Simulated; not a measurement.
# FeLiCs2Br6, r2SCAN: a self-consistent calculation at fixed positions

Program: an electronic-structure code (development build), plane waves with its own PAW datasets. The cell is a known structure type with other elements put in, at an estimated volume. It was generated, and needn't be a real material.

## Input

Lengths are in Å, energies in eV and positions fractional. Keys for the starting density, mixing and convergence are left out.

```yaml
crystal:
  lattice:
    - [0.0, 5.10782603, 5.10782603]
    - [5.10782603, 0.0, 5.10782603]
    - [5.10782603, 5.10782603, 0.0]
  atoms:
    - { symbol: Fe, position: [0.0, 0.0, 0.0], spin: 5.0 }
    - { symbol: Li, position: [0.5, 0.5, 0.5] }
    - { symbol: Cs, position: [0.25, 0.25, 0.25] }
    - { symbol: Cs, position: [0.75, 0.75, 0.75] }
    - { symbol: Br, position: [0.756469189, 0.243530811, 0.243530811] }
    - { symbol: Br, position: [0.243530811, 0.756469189, 0.756469189] }
    - { symbol: Br, position: [0.243530811, 0.756469189, 0.243530811] }
    - { symbol: Br, position: [0.756469189, 0.243530811, 0.756469189] }
    - { symbol: Br, position: [0.243530811, 0.243530811, 0.756469189] }
    - { symbol: Br, position: [0.756469189, 0.756469189, 0.243530811] }
kpoints:
  mp_grid: { grid: [3, 3, 3], shift: [0.0, 0.0, 0.0] }
magnetization:
  spin_polarized: true
scf:
  occupations: { method: fermi_dirac }
hamiltonian:
  pseudopotentials: { kind: paw }
  xc: r2scan
basis:
  ecutwfc: 500
```

## Result

- Free energy: -32834.2610 eV per cell, -3283.4261 eV per atom (its zero depends on the PAW datasets)
- Energy extrapolated to zero smearing: -32834.2572 eV per cell
- Valence electrons: 79
- k-points at the start of the run: 4
- Spin: collinear
- Total spin moment of the cell: about 5.0 μB

Electrons near each atom are the smooth valence density's integral over a sphere (radii in Å: Fe 1.40, Li 1.40, Cs 1.40, Br 1.40). The spheres may overlap, only waves up to 11 Å⁻¹ are summed, and the values aren't ionic charges. The spin moments are the program's own, from other spheres that don't overlap.

| Atom | Electrons | Spin moment, μB |
|---|---|---|
| Fe 1 | 15.18 | 3.90 |
| Li 2 | 2.68 | 0.04 |
| Cs 3 | 6.71 | 0.00 |
| Cs 4 | 6.71 | 0.00 |
| Br 5 | 6.18 | 0.11 |
| Br 6 | 6.18 | 0.11 |
| Br 7 | 6.18 | 0.11 |
| Br 8 | 6.18 | 0.11 |
| Br 9 | 6.18 | 0.11 |
| Br 10 | 6.18 | 0.11 |

Long-wave Fourier components of the smooth valence density, as its integral over the cell times exp(-iG·r), in electrons:

| h k l | d, Å | Re | Im |
|---|---|---|---|
| 0 1 0 | 5.898 | 13.2 | 0.00 |
| 1 0 0 | 5.898 | 13.2 | 0.00 |
| 1 1 1 | 5.898 | 13.2 | 0.00 |
| 0 0 1 | 5.898 | 13.2 | 0.00 |
| 0 1 1 | 5.108 | 14.6 | 0.00 |
| 1 0 1 | 5.108 | 14.6 | 0.00 |
| 1 1 0 | 5.108 | 14.6 | 0.00 |
| 0 1 -1 | 3.612 | 14.6 | 0.00 |
| 1 0 -1 | 3.612 | 14.6 | 0.00 |
| 1 2 1 | 3.612 | 14.6 | 0.00 |
| 1 -1 0 | 3.612 | 14.6 | 0.00 |
| 2 1 1 | 3.612 | 14.6 | 0.00 |
| 1 1 2 | 3.612 | 14.6 | 0.00 |
| 0 2 1 | 3.080 | 9.27 | 0.00 |

This state isn't known to be the ground state.
